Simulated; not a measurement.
# HfSi3, r2SCAN0: a self-consistent calculation at fixed positions

Program: an electronic-structure code (development build), plane waves with its own PAW datasets. The cell is a known structure type with other elements put in, then strained and with its atoms displaced. It was generated, and needn't be a real material.

## Input

Lengths are in Å, energies in eV and positions fractional. Keys for the starting density, mixing and convergence are left out.

```yaml
crystal:
  lattice:
    - [-0.033977, 3.758179, -0.019531]
    - [3.725567, -0.033977, 0.07415]
    - [1.759513, 1.884828, -4.419361]
  atoms:
    - { symbol: Hf, position: [0.02329, 0.002164, 0.999916] }
    - { symbol: Si, position: [0.451376, 0.501939, 0.00628] }
    - { symbol: Si, position: [0.782296, 0.269645, 0.51636] }
    - { symbol: Si, position: [0.227195, 0.757364, 0.520781] }
kpoints:
  mp_grid: { grid: [3, 3, 3], shift: [0, 0, 0] }
magnetization:
  spin_polarized: false
scf:
  occupations: { method: fermi_dirac, width: 0.1391 }
hamiltonian:
  pseudopotentials: { kind: paw }
  xc: r2scan0
basis:
  ecutwfc: 500
```

## Result

The hybrid ran on the mesh above. Its free energy and density were then corrected to a 5×5×4 mesh, by adding the change that an r2SCAN run showed between the two meshes.

- Free energy: -17645.0444 eV per cell, -4411.2611 eV per atom (its zero depends on the PAW datasets)
- Valence electrons: 38
- k-points at the start of the run: 14
- Spin: not polarised

Electrons near each atom are the smooth valence density's integral over a sphere (radii in Å: Hf 1.40, Si 1.40). The spheres may overlap, only waves up to 11 Å⁻¹ are summed, and the values aren't ionic charges.

| Atom | Electrons |
|---|---|
| Hf 1 | 24.26 |
| Si 2 | 3.64 |
| Si 3 | 3.46 |
| Si 4 | 3.45 |

Long-wave Fourier components of the smooth valence density, as its integral over the cell times exp(-iG·r), in electrons:

| h k l | d, Å | Re | Im |
|---|---|---|---|
| 0 0 1 | 4.444 | 19.1 | 0.47 |
| 0 1 0 | 3.483 | 17.4 | -0.23 |
| 1 0 1 | 3.473 | 16.8 | -3.15 |
| 1 0 0 | 3.449 | 17.8 | -3.31 |
| 0 1 1 | 3.387 | 17.3 | -0.15 |
| 1 -1 0 | 2.669 | 15.1 | -1.98 |
| 1 1 1 | 2.621 | 14.9 | -2.03 |
| 0 1 -1 | 2.364 | 14.0 | -0.23 |
| 1 0 2 | 2.338 | 13.8 | -2.23 |
| 1 -1 1 | 2.324 | 15.0 | -1.81 |
| 1 0 -1 | 2.316 | 13.5 | -2.27 |
| 1 1 0 | 2.279 | 14.4 | -2.17 |
| 0 1 2 | 2.275 | 13.5 | -0.15 |
| 1 -1 -1 | 2.253 | 14.3 | -1.64 |

This state isn't known to be the ground state.
